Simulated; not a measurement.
# PtNiO2, a composed functional: a self-consistent calculation at fixed positions

Program: an electronic-structure code (development build), plane waves with its own PAW datasets. The cell is a known structure type with other elements put in, at an estimated volume. It was generated, and needn't be a real material.

## Input

Lengths are in Å, energies in eV and positions fractional. Keys for the starting density, mixing and convergence are left out.

```yaml
crystal:
  lattice:
    - [1.429372, 2.475742, 0.0]
    - [-1.429372, 2.475742, 0.0]
    - [0.0, -1.650495, 5.988792]
  atoms:
    - { symbol: Pt, position: [0.0, 0.0, 0.0] }
    - { symbol: Ni, position: [0.5, 0.5, 0.5], spin: 2.0 }
    - { symbol: O, position: [0.11215, 0.11215, 0.33645] }
    - { symbol: O, position: [0.88785, 0.88785, 0.66355] }
kpoints:
  mp_grid: { grid: [4, 4, 2], shift: [0, 0, 0] }
magnetization:
  spin_polarized: true
scf:
  occupations: { method: fermi_dirac }
hamiltonian:
  pseudopotentials: { kind: paw }
  xc:
    exchange: pbe
    correlation: pbe
    exx: { coeff: 0.197, omega: 0.158 }
basis:
  ecutwfc: 420
```

## Result

The hybrid ran on the mesh above. Its free energy and density were then corrected to a 7×7×3 mesh, by adding the change that a PBE run showed between the two meshes.

- Free energy: -19495.4053 eV per cell, -4873.8513 eV per atom (its zero depends on the PAW datasets)
- Valence electrons: 48
- k-points at the start of the run: 14
- Spin: collinear
- Total spin moment of the cell: about 1.1 μB

Electrons near each atom are the smooth valence density's integral over a sphere (radii in Å: Pt 1.40, Ni 1.38, O 0.95). The spheres may overlap, only waves up to 11 Å⁻¹ are summed, and the values aren't ionic charges. The spin moments are the program's own, from other spheres that don't overlap.

| Atom | Electrons | Spin moment, μB |
|---|---|---|
| Pt 1 | 17.03 | -0.04 |
| Ni 2 | 18.66 | 1.20 |
| O 3 | 5.76 | -0.03 |
| O 4 | 5.76 | -0.03 |

Long-wave Fourier components of the smooth valence density, as its integral over the cell times exp(-iG·r), in electrons:

| h k l | d, Å | Re | Im |
|---|---|---|---|
| 0 0 1 | 5.989 | -6.61 | 0.00 |
| 0 0 2 | 2.994 | 20.2 | 0.00 |
| 0 1 0 | 2.453 | 2.26 | 0.00 |
| 1 1 -1 | 2.453 | 2.25 | 0.00 |
| 1 0 0 | 2.453 | 2.26 | 0.00 |
| 0 1 -1 | 2.387 | 21.4 | 0.00 |
| 1 1 0 | 2.387 | 21.3 | 0.00 |
| 1 0 -1 | 2.387 | 21.4 | 0.00 |
| 0 1 1 | 2.168 | 12.1 | 0.00 |
| 1 0 1 | 2.168 | 12.1 | 0.00 |
| 1 1 -2 | 2.168 | 12.1 | 0.00 |
| 0 1 -2 | 2.039 | -9.73 | 0.00 |
| 1 0 -2 | 2.039 | -9.73 | 0.00 |
| 1 1 1 | 2.039 | -9.71 | 0.00 |

This state isn't known to be the ground state.
